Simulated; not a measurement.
# CoSe, a composed functional: a self-consistent calculation at fixed positions

Program: an electronic-structure code (development build), plane waves with its own PAW datasets. The cell is a known structure type with other elements put in, at an estimated volume. It was generated, and needn't be a real material.

## Input

Lengths are in Å, energies in eV and positions fractional. Keys for the starting density, mixing and convergence are left out.

```yaml
crystal:
  lattice:
    - [3.102852, 0.0, 0.0]
    - [0.0, 3.102852, 0.0]
    - [0.0, 0.0, 4.158608]
  atoms:
    - { symbol: Co, position: [0.5, 0.5, 0.5] }
    - { symbol: Se, position: [0.0, 0.0, 0.0] }
kpoints:
  mp_grid: { grid: [4, 4, 3], shift: [0, 0, 0] }
magnetization:
  spin_polarized: false
scf:
  occupations: { method: gaussian, width: 0.0861 }
hamiltonian:
  pseudopotentials: { kind: paw }
  xc:
    exchange: pbe
    correlation: pbe
    exx: [{ coeff: 0.288, omega: 0.978 }, { coeff: 0.093 }]
basis:
  ecutwfc: 420
```

## Result

The hybrid ran on the mesh above. Its free energy and density were then corrected to a 6×6×4 mesh, by adding the change that a PBE run showed between the two meshes.

- Free energy: -10591.5873 eV per cell, -5295.7936 eV per atom (its zero depends on the PAW datasets)
- Valence electrons: 33
- k-points at the start of the run: 12
- Spin: not polarised

Electrons near each atom are the smooth valence density's integral over a sphere (radii in Å: Co 1.39, Se 1.40). The spheres may overlap, only waves up to 11 Å⁻¹ are summed, and the values aren't ionic charges.

| Atom | Electrons |
|---|---|
| Co 1 | 15.96 |
| Se 2 | 14.63 |

Long-wave Fourier components of the smooth valence density, as the integral over the cell of the density times exp(-iG·r), in electrons:

| h k l | d, Å | Re | Im |
|---|---|---|---|
| 0 0 1 | 4.159 | -1.57 | 0.00 |
| 0 1 0 | 3.103 | -1.78 | 0.00 |
| 1 0 0 | 3.103 | -1.78 | 0.00 |
| 0 1 1 | 2.487 | 20.7 | 0.00 |
| 0 1 -1 | 2.487 | 20.7 | 0.00 |
| 1 0 1 | 2.487 | 20.7 | 0.00 |
| 1 0 -1 | 2.487 | 20.7 | 0.00 |
| 1 1 0 | 2.194 | 18.9 | 0.00 |
| 1 -1 0 | 2.194 | 18.9 | 0.00 |
| 0 0 2 | 2.079 | 18.0 | 0.00 |
| 1 1 1 | 1.940 | -1.91 | 0.00 |
| 1 1 -1 | 1.940 | -1.91 | 0.00 |
| 1 -1 1 | 1.940 | -1.91 | 0.00 |
| 1 -1 -1 | 1.940 | -1.91 | 0.00 |

This state isn't known to be the ground state. Spin polarisation was switched off, and a magnetic state may lie much lower.
